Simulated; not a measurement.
# CrN2Br2, HSE06: a self-consistent calculation at fixed positions

Program: an electronic-structure code (development build), plane waves with its own PAW datasets. The cell is a known structure type with other elements put in, at an estimated volume. It was generated, and needn't be a real material.

## Input

Lengths are in Å, energies in eV and positions fractional. Keys for the starting density, mixing and convergence are left out.

```yaml
crystal:
  lattice:
    - [-3.98196443, 0.0, 0.0]
    - [0.0, -4.12176715, 4.12176715]
    - [0.0, 4.12176715, 4.12176715]
  atoms:
    - { symbol: Cr, position: [0.0, 0.0, 0.0], spin: 3.0 }
    - { symbol: "N", position: [0.0, 0.75, 0.25] }
    - { symbol: "N", position: [0.0, 0.25, 0.75] }
    - { symbol: Br, position: [0.5, 0.233, 0.233] }
    - { symbol: Br, position: [0.5, 0.767, 0.767] }
kpoints:
  mp_grid: { grid: [5, 3, 3], shift: [0, 0, 0] }
magnetization:
  spin_polarized: true
scf:
  occupations: { method: fermi_dirac }
hamiltonian:
  pseudopotentials: { kind: paw }
  xc: hse06
basis:
  ecutwfc: 420
```

## Result

- Free energy: -9708.9262 eV per cell, -1941.7852 eV per atom (its zero depends on the PAW datasets)
- Energy extrapolated to zero smearing: -9708.9262 eV per cell
- Valence electrons: 38
- k-points at the start of the run: 12
- Spin: collinear
- Total spin moment of the cell: about -2.0 μB

Electrons near each atom are the smooth valence density's integral over a sphere (radii in Å: Cr 1.40, N 1.02, Br 1.40). The spheres may overlap, only waves up to 11 Å⁻¹ are summed, and the values aren't ionic charges. The spin moments are the program's own, from other spheres that don't overlap.

| Atom | Electrons | Spin moment, μB |
|---|---|---|
| Cr 1 | 12.97 | 2.83 |
| N 2 | 4.19 | -1.94 |
| N 3 | 4.19 | -1.94 |
| Br 4 | 6.01 | -0.19 |
| Br 5 | 6.01 | -0.19 |

Long-wave Fourier components of the smooth valence density, as its integral over the cell times exp(-iG·r), in electrons:

| h k l | d, Å | Re | Im |
|---|---|---|---|
| 0 0 1 | 5.829 | 13.3 | 0.00 |
| 0 1 0 | 5.829 | 13.3 | 0.00 |
| 0 1 1 | 4.122 | 10.1 | 0.00 |
| 0 1 -1 | 4.122 | 11.7 | 0.00 |
| 1 0 0 | 3.982 | 9.85 | 0.00 |
| 1 0 1 | 3.288 | 9.03 | 0.00 |
| 1 0 -1 | 3.288 | 9.03 | 0.00 |
| 1 1 0 | 3.288 | 9.03 | 0.00 |
| 1 -1 0 | 3.288 | 9.03 | 0.00 |
| 0 0 2 | 2.914 | -2.28 | 0.00 |
| 0 2 0 | 2.914 | -2.28 | 0.00 |
| 1 1 1 | 2.864 | 20.3 | 0.00 |
| 1 1 -1 | 2.864 | -2.27 | 0.00 |
| 1 -1 1 | 2.864 | -2.27 | 0.00 |

This state isn't known to be the ground state. A hybrid can settle in a wrong state on a partly filled d or f shell, so these values are doubtful.
